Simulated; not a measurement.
# Mn2O4, PBE: a self-consistent calculation at fixed positions

Program: an electronic-structure code (development build), plane waves with its own PAW datasets. The cell is a known structure type with other elements put in, at an estimated volume. It was generated, and needn't be a real material.

## Input

Lengths are in Å, energies in eV and positions fractional. Keys for the starting density, mixing and convergence are left out.

```yaml
crystal:
  lattice:
    - [4.50716528, 0.0, 0.0]
    - [0.0, 4.50716528, 0.0]
    - [0.0, 0.0, 2.96279265]
  atoms:
    - { symbol: Mn, position: [0.0, 0.0, 0.0], spin: 4.5 }
    - { symbol: Mn, position: [0.5, 0.5, 0.5], spin: -4.5 }
    - { symbol: O, position: [0.304, 0.304, 0.0] }
    - { symbol: O, position: [0.696, 0.696, 0.0] }
    - { symbol: O, position: [0.804, 0.196, 0.5] }
    - { symbol: O, position: [0.196, 0.804, 0.5] }
kpoints:
  mp_grid: { grid: [4, 4, 6], shift: [0.5, 0.5, 0.0] }
magnetization:
  spin_polarized: true
scf:
  occupations: { method: fermi_dirac, width: 0.0231 }
hamiltonian:
  pseudopotentials: { kind: paw }
  xc: pbe
basis:
  ecutwfc: 420
```

## Result

- Free energy: -10067.4330 eV per cell, -1677.9055 eV per atom (its zero depends on the PAW datasets)
- Energy extrapolated to zero smearing: -10067.4317 eV per cell
- Valence electrons: 54
- k-points at the start of the run: 24
- Spin: collinear
- Total spin moment of the cell: about 0.0 μB

Electrons near each atom are the smooth valence density's integral over a sphere (radii in Å: Mn 1.40, O 0.95). The spheres may overlap, only waves up to 11 Å⁻¹ are summed, and the values aren't ionic charges. The spin moments are the program's own, from other spheres that don't overlap.

| Atom | Electrons | Spin moment, μB |
|---|---|---|
| Mn 1 | 15.39 | 2.34 |
| Mn 2 | 15.39 | -2.34 |
| O 3 | 5.66 | -0.04 |
| O 4 | 5.66 | -0.04 |
| O 5 | 5.66 | 0.04 |
| O 6 | 5.66 | 0.04 |

Long-wave Fourier components of the smooth valence density, as its integral over the cell times exp(-iG·r), in electrons:

| h k l | d, Å | Re | Im |
|---|---|---|---|
| 1 1 0 | 3.187 | 23.0 | 0.00 |
| 1 -1 0 | 3.187 | 23.0 | 0.00 |
| 0 1 1 | 2.476 | 12.8 | 0.00 |
| 0 1 -1 | 2.476 | 12.8 | 0.00 |
| 1 0 1 | 2.476 | 12.8 | 0.00 |
| 1 0 -1 | 2.476 | 12.8 | 0.00 |
| 0 2 0 | 2.254 | 5.90 | 0.00 |
| 2 0 0 | 2.254 | 5.90 | 0.00 |
| 1 1 1 | 2.170 | -11.9 | 0.00 |
| 1 1 -1 | 2.170 | -11.9 | 0.00 |
| 1 -1 1 | 2.170 | 11.9 | 0.00 |
| 1 -1 -1 | 2.170 | 11.9 | 0.00 |
| 1 2 0 | 2.016 | 7.20 | 0.00 |
| 1 -2 0 | 2.016 | -7.20 | 0.00 |

This state isn't known to be the ground state.
